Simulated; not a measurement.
# Pd3S8Cr2, a composed functional: a self-consistent calculation at fixed positions

Program: an electronic-structure code (development build), plane waves with its own PAW datasets. The cell is a known structure type with other elements put in, then strained and with its atoms displaced. It was generated, and needn't be a real material.

## Input

Lengths are in Å, energies in eV and positions fractional. Keys for the starting density, mixing and convergence are left out.

```yaml
crystal:
  lattice:
    - [6.827187, -0.168848, -0.073745]
    - [-3.55982, 6.033213, -0.127916]
    - [-0.078092, -0.201499, 7.345639]
  atoms:
    - { symbol: Pd, position: [0.514579, 0.005307, 0.993012] }
    - { symbol: Pd, position: [0.000684, 0.505284, 0.994618] }
    - { symbol: Pd, position: [0.522908, 0.511993, 0.006444] }
    - { symbol: S, position: [0.163963, 0.806884, 0.176022] }
    - { symbol: S, position: [0.178569, 0.344325, 0.181075] }
    - { symbol: S, position: [0.654802, 0.840137, 0.171757] }
    - { symbol: S, position: [0.832917, 0.17974, 0.817451] }
    - { symbol: S, position: [0.341875, 0.171995, 0.818528] }
    - { symbol: S, position: [0.820455, 0.667075, 0.838025] }
    - { symbol: Cr, position: [0.33055, 0.663572, 0.291524] }
    - { symbol: Cr, position: [0.658264, 0.333706, 0.702795] }
    - { symbol: S, position: [0.340669, 0.672279, 0.579107] }
    - { symbol: S, position: [0.671377, 0.321813, 0.408473] }
kpoints:
  mp_grid: { grid: [3, 3, 3], shift: [0.0, 0.0, 0.0] }
magnetization:
  spin_polarized: false
scf:
  occupations: { method: gaussian, width: 0.0271 }
  lower_state_search: "off"
hamiltonian:
  pseudopotentials: { kind: paw }
  xc: { exchange: r2scan, correlation: pbesol }
basis:
  ecutwfc: 500
```

## Result

- Free energy: -35026.4970 eV per cell, -2694.3459 eV per atom (its zero depends on the PAW datasets)
- Energy extrapolated to zero smearing: -35026.4930 eV per cell
- Valence electrons: 130
- k-points at the start of the run: 14
- Spin: not polarised

Electrons near each atom are the smooth valence density's integral over a sphere (radii in Å: Pd 1.40, S 1.32, Cr 1.40). The spheres may overlap, only waves up to 11 Å⁻¹ are summed, and the values aren't ionic charges.

| Atom | Electrons |
|---|---|
| Pd 1 | 17.43 |
| Pd 2 | 17.63 |
| Pd 3 | 17.63 |
| S 4 | 5.64 |
| S 5 | 5.51 |
| S 6 | 5.60 |
| S 7 | 5.54 |
| S 8 | 5.51 |
| S 9 | 5.58 |
| Cr 10 | 14.47 |
| Cr 11 | 14.14 |
| S 12 | 5.23 |
| S 13 | 5.19 |

Long-wave Fourier components of the smooth valence density, as its integral over the cell times exp(-iG·r), in electrons:

| h k l | d, Å | Re | Im |
|---|---|---|---|
| 0 0 1 | 7.336 | 47.3 | 0.07 |
| 1 -1 0 | 6.046 | -29.3 | -0.04 |
| 0 1 0 | 5.936 | -29.3 | 1.16 |
| 1 0 0 | 5.789 | -29.4 | 3.40 |
| 0 1 -1 | 4.746 | -29.6 | 0.66 |
| 1 -1 1 | 4.683 | 16.4 | -0.73 |
| 1 0 -1 | 4.653 | 16.0 | 3.97 |
| 1 -1 -1 | 4.648 | -28.9 | -0.41 |
| 0 1 1 | 4.494 | 15.2 | 3.64 |
| 1 0 1 | 4.444 | -27.8 | 3.28 |
| 0 0 2 | 3.668 | 13.3 | 0.69 |
| 1 -2 0 | 3.500 | 7.77 | 1.46 |
| 2 -1 0 | 3.410 | 7.70 | 1.15 |
| 1 1 0 | 3.351 | 7.31 | 0.76 |

This state isn't known to be the ground state.
